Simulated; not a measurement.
# Tb4Sn2S10, PBE: a self-consistent calculation at fixed positions

Program: an electronic-structure code (development build), plane waves with its own PAW datasets. The cell matches entry 2104056 of the Crystallography Open Database, at 0.987 times its volume per atom.

## Input

Lengths are in Å, energies in eV and positions fractional. Keys for the starting density, mixing and convergence are left out.

```yaml
crystal:
  lattice:
    - [7.683829, 0.0, 0.0]
    - [0.0, 11.197659, 0.0]
    - [0.0, 0.0, 3.789242]
  atoms:
    - { symbol: Tb, position: [0.46598, 0.17285, 0.5] }
    - { symbol: Tb, position: [0.53402, 0.82715, 0.5] }
    - { symbol: Tb, position: [0.96598, 0.32715, 0.5] }
    - { symbol: Tb, position: [0.03402, 0.67285, 0.5] }
    - { symbol: Sn, position: [0.0, 0.0, 0.0] }
    - { symbol: Sn, position: [0.5, 0.5, 0.0] }
    - { symbol: S, position: [0.82826, 0.09314, 0.5] }
    - { symbol: S, position: [0.17174, 0.90686, 0.5] }
    - { symbol: S, position: [0.32826, 0.40686, 0.5] }
    - { symbol: S, position: [0.67174, 0.59314, 0.5] }
    - { symbol: S, position: [0.17306, 0.1951, 0.0] }
    - { symbol: S, position: [0.82694, 0.8049, 0.0] }
    - { symbol: S, position: [0.67306, 0.3049, 0.0] }
    - { symbol: S, position: [0.32694, 0.6951, 0.0] }
    - { symbol: S, position: [0.5, 0.0, 0.0] }
    - { symbol: S, position: [0.0, 0.5, 0.0] }
kpoints:
  mp_grid: { grid: [3, 2, 5], shift: [0.0, 0.0, 0.0] }
magnetization:
  spin_polarized: false
scf:
  occupations: { method: fermi_dirac }
  lower_state_search: "off"
hamiltonian:
  pseudopotentials: { kind: paw }
  xc: pbe
basis:
  ecutwfc: 420
```

## Result

- Free energy: -60844.8162 eV per cell, -3802.8010 eV per atom (its zero depends on the PAW datasets)
- Energy extrapolated to zero smearing: -60843.2189 eV per cell
- Valence electrons: 164
- k-points at the start of the run: 12
- Spin: not polarised

Electrons near each atom are the smooth valence density's integral over a sphere (radii in Å: Tb 1.40, Sn 1.40, S 1.32). The spheres may overlap, only waves up to 11 Å⁻¹ are summed, and the values aren't ionic charges.

| Atom | Electrons |
|---|---|
| Tb 1 | 16.83 |
| Tb 2 | 16.83 |
| Tb 3 | 16.83 |
| Tb 4 | 16.83 |
| Sn 5 | 12.30 |
| Sn 6 | 12.30 |
| S 7 | 5.38 |
| S 8 | 5.38 |
| S 9 | 5.38 |
| S 10 | 5.38 |
| S 11 | 5.36 |
| S 12 | 5.36 |
| S 13 | 5.36 |
| S 14 | 5.36 |
| S 15 | 5.39 |
| S 16 | 5.39 |

Long-wave Fourier components of the smooth valence density, as the integral over the cell of the density times exp(-iG·r), in electrons:

| h k l | d, Å | Re | Im |
|---|---|---|---|
| 1 1 0 | 6.336 | -5.16 | 0.00 |
| 1 -1 0 | 6.336 | -5.16 | 0.00 |
| 0 2 0 | 5.599 | -10.8 | 0.00 |
| 1 2 0 | 4.525 | -6.16 | 0.00 |
| 1 -2 0 | 4.525 | 6.16 | 0.00 |
| 2 0 0 | 3.842 | 60.0 | 0.00 |
| 0 0 1 | 3.789 | -27.6 | 0.00 |
| 2 1 0 | 3.634 | 14.9 | 0.00 |
| 2 -1 0 | 3.634 | -14.9 | 0.00 |
| 1 3 0 | 3.357 | 53.9 | 0.00 |
| 1 -3 0 | 3.357 | 53.9 | 0.00 |
| 1 1 1 | 3.252 | 30.7 | 0.00 |
| 1 1 -1 | 3.252 | 30.7 | 0.00 |
| 1 -1 1 | 3.252 | 30.7 | 0.00 |

This state isn't known to be the ground state. Spin polarisation was switched off, and a magnetic state may lie much lower.
